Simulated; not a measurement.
# Mn4Fe8O16, r2SCAN: a self-consistent calculation at fixed positions

Program: an electronic-structure code (development build), plane waves with its own PAW datasets. The cell is a slab in vacuum. It was generated, and needn't be a real material.

## Input

Lengths are in Å, energies in eV and positions fractional. Keys for the starting density, mixing and convergence are left out.

```yaml
crystal:
  lattice:
    - [5.765064, 0.0, 0.0]
    - [-2.791642, 5.067085, 0.0]
    - [0.0, 0.0, 25.63609227]
  atoms:
    - { symbol: Mn, position: [0.823088, 0.141447, 0.41512308] }
    - { symbol: Mn, position: [0.444187, 0.436669, 0.59293657] }
    - { symbol: Mn, position: [0.475184, 0.457529, 0.45708766] }
    - { symbol: Mn, position: [0.159628, 0.786548, 0.64101835] }
    - { symbol: Fe, position: [0.845491, 0.689072, 0.33156379] }
    - { symbol: Fe, position: [0.478098, 0.923742, 0.52508132] }
    - { symbol: Fe, position: [0.292582, 0.149671, 0.33214514] }
    - { symbol: Fe, position: [0.008317, 0.504259, 0.52353568] }
    - { symbol: Fe, position: [0.329548, 0.647504, 0.33389687] }
    - { symbol: Fe, position: [0.996977, 0.998741, 0.53513876] }
    - { symbol: Fe, position: [0.140105, 0.77951, 0.42887314] }
    - { symbol: Fe, position: [0.809124, 0.106442, 0.62057589] }
    - { symbol: O, position: [0.82281, 0.635546, 0.47623209] }
    - { symbol: O, position: [0.469434, 0.947517, 0.66726275] }
    - { symbol: O, position: [0.98768, 0.453138, 0.38221396] }
    - { symbol: O, position: [0.633058, 0.782101, 0.57679114] }
    - { symbol: O, position: [0.332048, 0.663214, 0.48733457] }
    - { symbol: O, position: [0.944022, 0.903161, 0.66843621] }
    - { symbol: O, position: [0.841718, 0.123515, 0.47878663] }
    - { symbol: O, position: [0.462933, 0.423181, 0.66281038] }
    - { symbol: O, position: [0.302714, 0.131956, 0.47437886] }
    - { symbol: O, position: [0.961662, 0.445031, 0.66632921] }
    - { symbol: O, position: [0.512533, 0.002226, 0.37928262] }
    - { symbol: O, position: [0.121185, 0.294284, 0.57129142] }
    - { symbol: O, position: [0.484931, 0.479985, 0.39253747] }
    - { symbol: O, position: [0.131383, 0.787599, 0.57541006] }
    - { symbol: O, position: [0.005283, 0.992005, 0.38092131] }
    - { symbol: O, position: [0.650548, 0.27641, 0.57656044] }
kpoints:
  mp_grid: { grid: [4, 4, 1], shift: [0.0, 0.0, 0.0] }
magnetization:
  spin_polarized: false
scf:
  occupations: { method: fermi_dirac }
  lower_state_search: "off"
hamiltonian:
  pseudopotentials: { kind: paw }
  xc: r2scan
efield:
  axis: 3
  dipole_correction: true
  amplitude: 0.24
basis:
  ecutwfc: 500
```

## Result

- Free energy: -60570.5439 eV per cell, -2163.2337 eV per atom (its zero depends on the PAW datasets)
- Energy extrapolated to zero smearing: -60570.0212 eV per cell
- Valence electrons: 284
- k-points at the start of the run: 10
- Spin: not polarised

Electrons near each atom are the smooth valence density's integral over a sphere (radii in Å: Mn 1.40, Fe 1.40, O 0.95). The spheres may overlap, only waves up to 11 Å⁻¹ are summed, and the values aren't ionic charges.

| Atom | Electrons |
|---|---|
| Mn 1 | 16.33 |
| Mn 2 | 16.01 |
| Mn 3 | 16.44 |
| Mn 4 | 16.33 |
| Fe 5 | 15.22 |
| Fe 6 | 16.58 |
| Fe 7 | 15.37 |
| Fe 8 | 16.16 |
| Fe 9 | 15.21 |
| Fe 10 | 16.27 |
| Fe 11 | 15.65 |
| Fe 12 | 15.88 |
| O 13 | 5.71 |
| O 14 | 5.57 |
| O 15 | 5.67 |
| O 16 | 5.74 |
| O 17 | 5.92 |
| O 18 | 5.48 |
| O 19 | 5.82 |
| O 20 | 5.37 |
| O 21 | 5.73 |
| O 22 | 5.46 |
| O 23 | 5.63 |
| O 24 | 5.89 |
| O 25 | 5.70 |
| O 26 | 5.81 |
| O 27 | 5.71 |
| O 28 | 5.66 |

Long-wave Fourier components of the smooth valence density, as the integral over the cell of the density times exp(-iG·r), in electrons:

| h k l | d, Å | Re | Im |
|---|---|---|---|
| 0 0 1 | 25.636 | -220 | -8.40 |
| 0 0 2 | 12.818 | 80.4 | 3.47 |
| 0 0 3 | 8.545 | 30.1 | 11.6 |
| 0 0 4 | 6.409 | -49.0 | -20.8 |
| 0 0 5 | 5.127 | 2.52 | 14.2 |
| 0 1 0 | 5.067 | 8.32 | 18.3 |
| 1 0 0 | 5.049 | 14.8 | -18.6 |
| 1 -1 0 | 4.972 | -4.37 | -1.05 |
| 0 1 1 | 4.971 | -0.16 | -2.98 |
| 0 1 -1 | 4.971 | -14.1 | -18.3 |
| 1 0 1 | 4.954 | -22.7 | 14.9 |
| 1 0 -1 | 4.954 | -1.79 | 8.18 |
| 1 -1 1 | 4.881 | -3.07 | -14.4 |
| 1 -1 -1 | 4.881 | 14.9 | 7.00 |

This state isn't known to be the ground state. Spin polarisation was switched off, and a magnetic state may lie much lower.
